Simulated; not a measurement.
# Pb2Ti2O6, r2SCAN: a self-consistent calculation at fixed positions

Program: an electronic-structure code (development build), plane waves with its own PAW datasets. The cell matches entry 2107531 of the Crystallography Open Database, at 1.044 times its volume per atom.

## Input

Lengths are in Å, energies in eV and positions fractional. Keys for the starting density, mixing and convergence are left out.

```yaml
crystal:
  lattice:
    - [4.02249966, 4.02249966, 0.0]
    - [0.0, 4.02249966, 4.02249966]
    - [4.02249966, 0.0, 4.02249966]
  atoms:
    - { symbol: Pb, position: [0.0, 0.0, 0.0] }
    - { symbol: Pb, position: [0.5, 0.5, 0.5] }
    - { symbol: Ti, position: [0.25, 0.25, 0.25] }
    - { symbol: Ti, position: [0.75, 0.75, 0.75] }
    - { symbol: O, position: [0.0, 0.5, 0.0] }
    - { symbol: O, position: [0.5, 0.0, 0.5] }
    - { symbol: O, position: [0.0, 0.0, 0.5] }
    - { symbol: O, position: [0.5, 0.5, 0.0] }
    - { symbol: O, position: [0.0, 0.5, 0.5] }
    - { symbol: O, position: [0.5, 0.0, 0.0] }
kpoints:
  mp_grid: { grid: [4, 4, 4], shift: [0.0, 0.0, 0.0] }
magnetization:
  spin_polarized: true
scf:
  occupations: { method: fermi_dirac }
hamiltonian:
  pseudopotentials: { kind: paw }
  xc: r2scan
total_charge: -1
basis:
  ecutwfc: 500
```

## Result

- Free energy: -32259.2351 eV per cell, -3225.9235 eV per atom (its zero depends on the PAW datasets)
- Energy extrapolated to zero smearing: -32259.1883 eV per cell
- Valence electrons: 89
- k-points at the start of the run: 8
- Spin: collinear
- Total spin moment of the cell: about 0.8 μB

Electrons near each atom are the smooth valence density's integral over a sphere (radii in Å: Pb 1.40, Ti 1.40, O 0.95). The spheres may overlap, only waves up to 11 Å⁻¹ are summed, and the values aren't ionic charges. The spin moments are the program's own, from other spheres that don't overlap.

| Atom | Electrons | Spin moment, μB |
|---|---|---|
| Pb 1 | 11.79 | 0.01 |
| Pb 2 | 11.79 | 0.01 |
| Ti 3 | 11.67 | 0.28 |
| Ti 4 | 11.67 | 0.28 |
| O 5 | 5.72 | -0.01 |
| O 6 | 5.72 | -0.01 |
| O 7 | 5.72 | -0.01 |
| O 8 | 5.72 | -0.01 |
| O 9 | 5.72 | -0.01 |
| O 10 | 5.72 | -0.01 |

Long-wave Fourier components of the smooth valence density, as its integral over the cell times exp(-iG·r), in electrons:

| h k l | d, Å | Re | Im |
|---|---|---|---|
| 0 1 1 | 4.022 | -8.90 | 0.00 |
| 1 0 1 | 4.022 | -8.90 | 0.00 |
| 1 1 0 | 4.022 | -8.90 | 0.00 |
| 0 1 -1 | 2.844 | 19.1 | 0.00 |
| 1 0 -1 | 2.844 | 19.1 | 0.00 |
| 1 1 2 | 2.844 | 19.1 | 0.00 |
| 1 -1 0 | 2.844 | 19.1 | 0.00 |
| 1 2 1 | 2.844 | 19.1 | 0.00 |
| 2 1 1 | 2.844 | 19.1 | 0.00 |
| 0 0 2 | 2.322 | 21.5 | 0.00 |
| 0 2 0 | 2.322 | 21.5 | 0.00 |
| 2 0 0 | 2.322 | 21.5 | 0.00 |
| 2 2 2 | 2.322 | 21.5 | 0.00 |
| 0 2 2 | 2.011 | 36.8 | 0.00 |

This state isn't known to be the ground state.
